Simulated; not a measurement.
# In2Ce4Ge4, PBE: a self-consistent calculation at fixed positions

Program: an electronic-structure code (development build), plane waves with its own PAW datasets. The cell is strained, with displaced atoms. It was generated, and needn't be a real material.

## Input

Lengths are in Å, energies in eV and positions fractional. Keys for the starting density, mixing and convergence are left out.

```yaml
crystal:
  lattice:
    - [7.700219, -0.205793, 0.114195]
    - [-0.205793, 7.529956, 0.113567]
    - [0.066149, 0.065785, 4.100036]
  atoms:
    - { symbol: In, position: [0.019524, 0.983683, 0.989677] }
    - { symbol: In, position: [0.489091, 0.47921, 0.009981] }
    - { symbol: Ce, position: [0.194979, 0.669361, 0.505858] }
    - { symbol: Ce, position: [0.299329, 0.175218, 0.509502] }
    - { symbol: Ce, position: [0.813888, 0.309937, 0.509915] }
    - { symbol: Ce, position: [0.687155, 0.846581, 0.520333] }
    - { symbol: Ge, position: [0.383086, 0.887557, 0.984268] }
    - { symbol: Ge, position: [0.120796, 0.398089, 0.972103] }
    - { symbol: Ge, position: [0.621032, 0.116691, 0.956511] }
    - { symbol: Ge, position: [0.887231, 0.620061, 0.967654] }
kpoints:
  mp_grid: { grid: [3, 3, 5], shift: [0.5, 0.0, 0.0] }
magnetization:
  spin_polarized: false
scf:
  occupations: { method: fermi_dirac, width: 0.0447 }
  lower_state_search: "off"
hamiltonian:
  pseudopotentials: { kind: paw }
  xc: pbe
basis:
  ecutwfc: 420
```

## Result

- Free energy: -54683.1467 eV per cell, -5468.3147 eV per atom (its zero depends on the PAW datasets)
- Energy extrapolated to zero smearing: -54683.0633 eV per cell
- Valence electrons: 130
- k-points at the start of the run: 23
- Spin: not polarised

Electrons near each atom are the smooth valence density's integral over a sphere (radii in Å: In 1.40, Ce 1.40, Ge 1.40). The spheres may overlap, only waves up to 11 Å⁻¹ are summed, and the values aren't ionic charges.

| Atom | Electrons |
|---|---|
| In 1 | 11.51 |
| In 2 | 11.47 |
| Ce 3 | 9.43 |
| Ce 4 | 9.40 |
| Ce 5 | 9.43 |
| Ce 6 | 9.37 |
| Ge 7 | 13.14 |
| Ge 8 | 13.16 |
| Ge 9 | 13.23 |
| Ge 10 | 13.05 |

Long-wave Fourier components of the smooth valence density, as its integral over the cell times exp(-iG·r), in electrons:

| h k l | d, Å | Re | Im |
|---|---|---|---|
| 1 0 0 | 7.689 | 0.59 | -3.02 |
| 0 1 0 | 7.519 | 1.42 | -0.73 |
| 1 -1 0 | 5.529 | -13.3 | -0.35 |
| 1 1 0 | 5.234 | -10.9 | 4.86 |
| 0 0 1 | 4.097 | 35.4 | 10.5 |
| 2 0 0 | 3.844 | 2.46 | -1.48 |
| 0 2 0 | 3.759 | 10.3 | 3.40 |
| 1 0 1 | 3.665 | -1.99 | -0.72 |
| 0 1 1 | 3.647 | -0.69 | 2.82 |
| 1 0 -1 | 3.568 | 1.82 | -2.80 |
| 0 1 -1 | 3.550 | -1.88 | 0.07 |
| 2 -1 0 | 3.502 | 12.3 | -4.36 |
| 1 -2 0 | 3.453 | -11.1 | -1.17 |
| 2 1 0 | 3.349 | -15.2 | -1.14 |

This state isn't known to be the ground state.
